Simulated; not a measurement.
# Co4As12, PBE +U: a self-consistent calculation at fixed positions

Program: an electronic-structure code (development build), plane waves with its own PAW datasets. The cell matches entry 9016286 of the Crystallography Open Database, at 1.012 times its volume per atom.

## Input

Lengths are in Å, energies in eV and positions fractional. Keys for the starting density, mixing and convergence are left out.

```yaml
crystal:
  lattice:
    - [-4.11899544, 4.11899544, 4.11899544]
    - [4.11899544, -4.11899544, 4.11899544]
    - [4.11899544, 4.11899544, -4.11899544]
  atoms:
    - { symbol: Co, position: [0.5, 0.5, 0.5] }
    - { symbol: Co, position: [0.0, 0.0, 0.5] }
    - { symbol: Co, position: [0.5, 0.0, 0.0] }
    - { symbol: Co, position: [0.0, 0.5, 0.0] }
    - { symbol: As, position: [0.4956, 0.1514, 0.3442] }
    - { symbol: As, position: [0.8072, 0.1514, 0.6558] }
    - { symbol: As, position: [0.5044, 0.8486, 0.6558] }
    - { symbol: As, position: [0.1928, 0.8486, 0.3442] }
    - { symbol: As, position: [0.3442, 0.4956, 0.1514] }
    - { symbol: As, position: [0.6558, 0.8072, 0.1514] }
    - { symbol: As, position: [0.6558, 0.5044, 0.8486] }
    - { symbol: As, position: [0.3442, 0.1928, 0.8486] }
    - { symbol: As, position: [0.1514, 0.3442, 0.4956] }
    - { symbol: As, position: [0.1514, 0.6558, 0.8072] }
    - { symbol: As, position: [0.8486, 0.6558, 0.5044] }
    - { symbol: As, position: [0.8486, 0.3442, 0.1928] }
kpoints:
  mp_grid: { grid: [3, 3, 3], shift: [0.5, 0.5, 0.5] }
magnetization:
  spin_polarized: true
scf:
  occupations: { method: fermi_dirac, width: 0.0401 }
hamiltonian:
  pseudopotentials: { kind: paw }
  xc: pbe
  hubbard:
    projectors: all-electron-ortho-atomic
    sites: [{ species: Co, l: d, u_eff: 6.59 }]
basis:
  ecutwfc: 420
```

## Result

- Free energy: -78765.2561 eV per cell, -4922.8285 eV per atom (its zero depends on the PAW datasets)
- Energy extrapolated to zero smearing: -78765.2523 eV per cell
- Valence electrons: 248
- k-points at the start of the run: 14 (the crystal's symmetry wasn't imposed)
- Spin: collinear

Electrons near each atom are the smooth valence density's integral over a sphere (radii in Å: Co 1.39, As 1.40). The spheres may overlap, only waves up to 11 Å⁻¹ are summed, and the values aren't ionic charges. The spin moments are the program's own, from other spheres that don't overlap.

| Atom | Electrons | Spin moment, μB |
|---|---|---|
| Co 1 | 17.29 | -0.88 |
| Co 2 | 17.29 | -0.88 |
| Co 3 | 17.29 | -0.88 |
| Co 4 | 17.27 | 1.18 |
| As 5 | 14.16 | 0.10 |
| As 6 | 14.16 | 0.01 |
| As 7 | 14.16 | 0.10 |
| As 8 | 14.16 | 0.01 |
| As 9 | 14.16 | 0.01 |
| As 10 | 14.16 | 0.10 |
| As 11 | 14.16 | 0.01 |
| As 12 | 14.16 | 0.10 |
| As 13 | 14.16 | 0.10 |
| As 14 | 14.16 | 0.01 |
| As 15 | 14.16 | 0.10 |
| As 16 | 14.16 | 0.01 |

Long-wave Fourier components of the smooth valence density, as its integral over the cell times exp(-iG·r), in electrons:

| h k l | d, Å | Re | Im |
|---|---|---|---|
| 0 0 1 | 5.825 | -16.0 | 0.00 |
| 0 1 0 | 5.825 | -15.9 | 0.00 |
| 0 1 -1 | 5.825 | -15.9 | 0.00 |
| 1 0 0 | 5.825 | -16.0 | 0.00 |
| 1 0 -1 | 5.825 | -16.0 | 0.00 |
| 1 -1 0 | 5.825 | -15.9 | 0.00 |
| 1 1 -1 | 4.119 | -43.7 | 0.00 |
| 1 -1 1 | 4.119 | -43.7 | 0.00 |
| 1 -1 -1 | 4.119 | -43.7 | 0.00 |
| 0 1 1 | 3.363 | -15.6 | 0.00 |
| 0 1 -2 | 3.363 | -15.6 | 0.00 |
| 0 2 -1 | 3.363 | -15.6 | 0.00 |
| 1 0 1 | 3.363 | -15.6 | 0.00 |
| 1 0 -2 | 3.363 | -15.6 | 0.00 |

A later search on this cell and these settings reached a state 5.2 meV per atom lower, so the state above isn't the ground state.
